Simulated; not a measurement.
# Be4B2, a composed functional: a self-consistent calculation at fixed positions

Program: an electronic-structure code (development build), plane waves with its own PAW datasets. The cell is strained, with displaced atoms. It was generated, and needn't be a real material.

## Input

Lengths are in Å, energies in eV and positions fractional. Keys for the starting density, mixing and convergence are left out.

```yaml
crystal:
  lattice:
    - [-4.812892, 2.330776, 2.301486]
    - [2.394419, -0.082541, 2.359973]
    - [2.397356, 2.398073, -0.085478]
  atoms:
    - { symbol: Be, position: [0.130265, 0.381866, 0.391198] }
    - { symbol: Be, position: [0.637547, 0.836666, 0.929509] }
    - { symbol: Be, position: [0.35785, 0.163199, 0.109135] }
    - { symbol: Be, position: [0.862227, 0.542079, 0.664625] }
    - { symbol: B, position: [0.025886, 0.09202, 0.960141] }
    - { symbol: B, position: [0.520362, 0.521087, 0.446107] }
kpoints:
  mp_grid: { grid: [2, 4, 4], shift: [0, 0, 0] }
magnetization:
  spin_polarized: false
scf:
  occupations: { method: fermi_dirac }
hamiltonian:
  pseudopotentials: { kind: paw }
  xc:
    exchange: pbe
    correlation: pbe
    exx: { coeff: 0.41, omega: 0.233 }
basis:
  ecutwfc: 420
```

## Result

The hybrid ran on the mesh above. Its free energy and density were then corrected to a 4×6×6 mesh, by adding the change that a PBE run showed between the two meshes.

- Free energy: -681.5873 eV per cell, -113.5979 eV per atom (its zero depends on the PAW datasets)
- Valence electrons: 14
- k-points at the start of the run: 20
- Spin: not polarised

Electrons near each atom are the smooth valence density's integral over a sphere (radii in Å: Be 1.31, B 1.15). The spheres may overlap, only waves up to 11 Å⁻¹ are summed, and the values aren't ionic charges.

| Atom | Electrons |
|---|---|
| Be 1 | 2.29 |
| Be 2 | 2.29 |
| Be 3 | 2.40 |
| Be 4 | 2.42 |
| B 5 | 3.03 |
| B 6 | 2.94 |

Long-wave Fourier components of the smooth valence density, as its integral over the cell times exp(-iG·r), in electrons:

| h k l | d, Å | Re | Im |
|---|---|---|---|
| 1 0 0 | 5.411 | 0.08 | -0.07 |
| 0 0 1 | 2.941 | 0.30 | -0.11 |
| 0 1 0 | 2.906 | -0.61 | -0.91 |
| 1 -1 -1 | 2.867 | 0.28 | 0.90 |
| 1 0 -1 | 2.822 | 2.30 | -1.23 |
| 1 -1 0 | 2.817 | 2.61 | 0.65 |
| 2 0 0 | 2.705 | 1.89 | -0.76 |
| 0 1 1 | 2.689 | 2.41 | -0.15 |
| 2 -1 -1 | 2.401 | 0.71 | -0.56 |
| 1 0 1 | 2.398 | 0.82 | 0.46 |
| 1 1 0 | 2.363 | 0.61 | -1.13 |
| 2 -1 0 | 2.225 | -0.30 | 0.26 |
| 2 0 -1 | 2.215 | 0.15 | 0.04 |
| 1 1 1 | 2.117 | 0.06 | -0.34 |

This state isn't known to be the ground state.
